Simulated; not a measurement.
# MgBr2, a composed functional: a self-consistent calculation at fixed positions

Program: an electronic-structure code (development build), plane waves with its own PAW datasets. The cell is a known structure type with other elements put in, at an estimated volume. It was generated, and needn't be a real material.

## Input

Lengths are in Å, energies in eV and positions fractional. Keys for the starting density, mixing and convergence are left out.

```yaml
crystal:
  lattice:
    - [3.770736, 0.0, 0.0]
    - [-1.885368, 3.265556, 0.0]
    - [0.0, -2.177034, 6.147894]
  atoms:
    - { symbol: Mg, position: [0.0, 0.0, 0.0] }
    - { symbol: Br, position: [0.25, 0.5, 0.75] }
    - { symbol: Br, position: [0.75, 0.5, 0.25] }
kpoints:
  mp_grid: { grid: [6, 6, 3], shift: [0.0, 0.0, 0.0] }
magnetization:
  spin_polarized: false
scf:
  occupations: { method: fermi_dirac }
  lower_state_search: "off"
hamiltonian:
  pseudopotentials: { kind: paw }
  xc:
    exchange: { pbe: { weight: 1.0, kappa: 1.062, mu: 0.2093 } }
    correlation: pbesol
basis:
  ecutwfc: 420
```

## Result

- Free energy: -7504.3413 eV per cell, -2501.4471 eV per atom (its zero depends on the PAW datasets)
- Energy extrapolated to zero smearing: -7504.3413 eV per cell
- Valence electrons: 24
- k-points at the start of the run: 34
- Spin: not polarised

Electrons near each atom are the smooth valence density's integral over a sphere (radii in Å: Mg 1.40, Br 1.40). The spheres may overlap, only waves up to 11 Å⁻¹ are summed, and the values aren't ionic charges.

| Atom | Electrons |
|---|---|
| Mg 1 | 8.94 |
| Br 2 | 6.16 |
| Br 3 | 6.16 |

Long-wave Fourier components of the smooth valence density, as the integral over the cell of the density times exp(-iG·r), in electrons:

| h k l | d, Å | Re | Im |
|---|---|---|---|
| 0 0 1 | 6.148 | 8.83 | 0.00 |
| 0 1 -1 | 3.216 | 7.22 | 0.00 |
| 1 0 0 | 3.216 | 7.22 | 0.00 |
| 1 -1 0 | 3.216 | 7.22 | 0.00 |
| 0 1 0 | 3.078 | 1.06 | 0.00 |
| 1 0 -1 | 3.078 | 1.06 | 0.00 |
| 1 -1 1 | 3.078 | 1.06 | 0.00 |
| 0 0 2 | 3.074 | 1.11 | 0.00 |
| 0 1 -2 | 2.665 | 11.2 | 0.00 |
| 1 0 1 | 2.665 | 11.2 | 0.00 |
| 1 -1 -1 | 2.665 | 11.2 | 0.00 |
| 0 1 1 | 2.445 | 6.31 | 0.00 |
| 1 0 -2 | 2.445 | 6.31 | 0.00 |
| 1 -1 2 | 2.445 | 6.31 | 0.00 |

This state isn't known to be the ground state.
